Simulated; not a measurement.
# Pr2O2I2, r2SCANh: a self-consistent calculation at fixed positions

Program: an electronic-structure code (development build), plane waves with its own PAW datasets. The cell is a known structure type with other elements put in, at an estimated volume. It was generated, and needn't be a real material.

## Input

Lengths are in Å, energies in eV and positions fractional. Keys for the starting density, mixing and convergence are left out.

```yaml
crystal:
  lattice:
    - [3.911919, 0.0, 0.0]
    - [0.0, 3.911919, 0.0]
    - [0.0, 0.0, 8.999472]
  atoms:
    - { symbol: Pr, position: [0.0, 0.5, 0.12], spin: 2.0 }
    - { symbol: Pr, position: [0.5, 0.0, 0.88], spin: 2.0 }
    - { symbol: O, position: [0.0, 0.0, 0.0] }
    - { symbol: O, position: [0.5, 0.5, 0.0] }
    - { symbol: I, position: [0.0, 0.5, 0.675] }
    - { symbol: I, position: [0.5, 0.0, 0.325] }
kpoints:
  mp_grid: { grid: [5, 5, 2], shift: [0, 0, 0] }
magnetization:
  spin_polarized: true
scf:
  occupations: { method: fermi_dirac }
hamiltonian:
  pseudopotentials: { kind: paw }
  xc: r2scanh
basis:
  ecutwfc: 500
```

## Result

- Free energy: -30101.6391 eV per cell, -5016.9399 eV per atom (its zero depends on the PAW datasets)
- Energy extrapolated to zero smearing: -30101.6391 eV per cell
- Valence electrons: 72
- k-points at the start of the run: 12
- Spin: collinear
- Total spin moment of the cell: about 4.0 μB

Electrons near each atom are the smooth valence density's integral over a sphere (radii in Å: Pr 1.40, O 0.95, I 1.40). The spheres may overlap, only waves up to 11 Å⁻¹ are summed, and the values aren't ionic charges. The spin moments are the program's own, from other spheres that don't overlap.

| Atom | Electrons | Spin moment, μB |
|---|---|---|
| Pr 1 | 10.64 | 1.88 |
| Pr 2 | 10.64 | 1.88 |
| O 3 | 5.87 | -0.03 |
| O 4 | 5.87 | -0.03 |
| I 5 | 15.20 | -0.01 |
| I 6 | 15.20 | -0.01 |

Long-wave Fourier components of the smooth valence density, as its integral over the cell times exp(-iG·r), in electrons:

| h k l | d, Å | Re | Im |
|---|---|---|---|
| 0 0 1 | 8.999 | 14.1 | 0.00 |
| 0 0 2 | 4.500 | -3.68 | 0.00 |
| 0 1 1 | 3.588 | 0.00 | -11.2 |
| 0 1 -1 | 3.588 | 0.00 | 11.2 |
| 1 0 1 | 3.588 | 0.00 | 11.2 |
| 1 0 -1 | 3.588 | 0.00 | -11.2 |
| 0 0 3 | 3.000 | 21.9 | 0.00 |
| 0 1 2 | 2.952 | 0.00 | 27.2 |
| 0 1 -2 | 2.952 | 0.00 | -27.2 |
| 1 0 2 | 2.952 | 0.00 | -27.2 |
| 1 0 -2 | 2.952 | 0.00 | 27.2 |
| 1 1 0 | 2.766 | -20.1 | 0.00 |
| 1 -1 0 | 2.766 | -20.1 | 0.00 |
| 1 1 1 | 2.644 | 9.70 | 0.00 |

This state isn't known to be the ground state. A hybrid can settle in a wrong state on a partly filled d or f shell, so these values are doubtful.
